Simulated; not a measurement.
# Ta2S5Ag2, PBE: a self-consistent calculation at fixed positions

Program: an electronic-structure code (development build), plane waves with its own PAW datasets. The cell is a crystal's, with a point defect. It was generated, and needn't be a real material.

## Input

Lengths are in Å, energies in eV and positions fractional. Keys for the starting density, mixing and convergence are left out.

```yaml
crystal:
  lattice:
    - [3.270761, -0.034779, 0.001768]
    - [1.707818, -6.899175, -0.050651]
    - [-0.004059, -0.056799, -7.643677]
  atoms:
    - { symbol: Ta, position: [0.227151, 0.477473, 0.749227] }
    - { symbol: Ta, position: [0.730731, 0.528689, 0.255032] }
    - { symbol: S, position: [0.89189, 0.21518, 0.739245] }
    - { symbol: Ag, position: [0.984121, 0.001241, 0.503764] }
    - { symbol: Ag, position: [0.00696, 0.998376, 0.006675] }
    - { symbol: S, position: [0.675352, 0.665586, 0.573938] }
    - { symbol: S, position: [0.320068, 0.341503, 0.0786] }
    - { symbol: S, position: [0.296052, 0.35725, 0.419576] }
    - { symbol: S, position: [0.669506, 0.648719, 0.931096] }
kpoints:
  mp_grid: { grid: [6, 3, 3], shift: [0.5, 0.5, 0.0] }
magnetization:
  spin_polarized: false
scf:
  occupations: { method: fermi_dirac }
  lower_state_search: "off"
hamiltonian:
  pseudopotentials: { kind: paw }
  xc: pbe
basis:
  ecutwfc: 420
```

## Result

- Free energy: -39558.8807 eV per cell, -4395.4312 eV per atom (its zero depends on the PAW datasets)
- Energy extrapolated to zero smearing: -39558.8396 eV per cell
- Valence electrons: 94
- k-points at the start of the run: 27
- Spin: not polarised

Electrons near each atom are the smooth valence density's integral over a sphere (radii in Å: Ta 1.40, S 1.32, Ag 1.40). The spheres may overlap, only waves up to 11 Å⁻¹ are summed, and the values aren't ionic charges.

| Atom | Electrons |
|---|---|
| Ta 1 | 11.47 |
| Ta 2 | 11.31 |
| S 3 | 5.61 |
| Ag 4 | 17.97 |
| Ag 5 | 17.89 |
| S 6 | 5.53 |
| S 7 | 5.47 |
| S 8 | 5.61 |
| S 9 | 5.53 |

Long-wave Fourier components of the smooth valence density, as its integral over the cell times exp(-iG·r), in electrons:

| h k l | d, Å | Re | Im |
|---|---|---|---|
| 0 0 1 | 7.643 | -0.67 | 4.48 |
| 0 1 0 | 6.880 | 2.30 | -4.32 |
| 0 1 1 | 5.152 | 1.01 | 1.10 |
| 0 1 -1 | 5.076 | -0.60 | -0.88 |
| 0 0 2 | 3.821 | 17.4 | -2.05 |
| 0 2 0 | 3.440 | 34.5 | -1.63 |
| 0 1 2 | 3.362 | 36.5 | 0.63 |
| 0 1 -2 | 3.320 | 37.0 | 5.88 |
| 1 1 0 | 3.197 | 20.3 | -1.47 |
| 1 0 0 | 3.167 | 23.9 | 2.22 |
| 0 2 1 | 3.155 | 1.64 | -2.63 |
| 0 2 -1 | 3.119 | -1.71 | 3.06 |
| 1 1 1 | 2.952 | -6.59 | -0.82 |
| 1 1 -1 | 2.947 | 7.19 | -1.97 |

This state isn't known to be the ground state.
